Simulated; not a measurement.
# PbVO3, PBE: a self-consistent calculation at fixed positions

Program: an electronic-structure code (development build), plane waves with its own PAW datasets. The cell matches entry 4004042 of the Crystallography Open Database, at 1.040 times its volume per atom.

## Input

Lengths are in Å, energies in eV and positions fractional. Keys for the starting density, mixing and convergence are left out.

```yaml
crystal:
  lattice:
    - [3.853912, 0.0, 0.0]
    - [0.0, 3.853912, 0.0]
    - [0.0, 0.0, 4.738276]
  atoms:
    - { symbol: Pb, position: [0.0, 0.0, 0.0] }
    - { symbol: V, position: [0.5, 0.5, 0.5668] }
    - { symbol: O, position: [0.5, 0.5, 0.2102] }
    - { symbol: O, position: [0.5, 0.0, 0.6889] }
    - { symbol: O, position: [0.0, 0.5, 0.6889] }
kpoints:
  mp_grid: { grid: [5, 5, 4], shift: [0.5, 0.5, 0.0] }
magnetization:
  spin_polarized: false
scf:
  occupations: { method: fermi_dirac }
  lower_state_search: "off"
hamiltonian:
  pseudopotentials: { kind: paw }
  xc: pbe
basis:
  ecutwfc: 420
```

## Result

- Free energy: -16522.8995 eV per cell, -3304.5799 eV per atom (its zero depends on the PAW datasets)
- Energy extrapolated to zero smearing: -16522.8303 eV per cell
- Valence electrons: 45
- k-points at the start of the run: 18
- Spin: not polarised

Electrons near each atom are the smooth valence density's integral over a sphere (radii in Å: Pb 1.40, V 1.40, O 0.95). The spheres may overlap, only waves up to 11 Å⁻¹ are summed, and the values aren't ionic charges.

| Atom | Electrons |
|---|---|
| Pb 1 | 11.87 |
| V 2 | 13.21 |
| O 3 | 5.66 |
| O 4 | 5.66 |
| O 5 | 5.66 |

Long-wave Fourier components of the smooth valence density, as its integral over the cell times exp(-iG·r), in electrons:

| h k l | d, Å | Re | Im |
|---|---|---|---|
| 0 0 1 | 4.738 | -1.86 | 9.00 |
| 0 1 0 | 3.854 | -5.32 | 0.00 |
| 1 0 0 | 3.854 | -5.32 | 0.00 |
| 0 1 1 | 2.990 | 13.8 | 0.98 |
| 0 1 -1 | 2.990 | 13.8 | -0.98 |
| 1 0 1 | 2.990 | 13.8 | 0.98 |
| 1 0 -1 | 2.990 | 13.8 | -0.98 |
| 1 1 0 | 2.725 | 10.1 | 0.00 |
| 1 -1 0 | 2.725 | 10.1 | 0.00 |
| 0 0 2 | 2.369 | 1.62 | -12.1 |
| 1 1 1 | 2.362 | 3.06 | -7.73 |
| 1 1 -1 | 2.362 | 3.06 | 7.73 |
| 1 -1 1 | 2.362 | 3.06 | -7.73 |
| 1 -1 -1 | 2.362 | 3.06 | 7.73 |

This state isn't known to be the ground state.
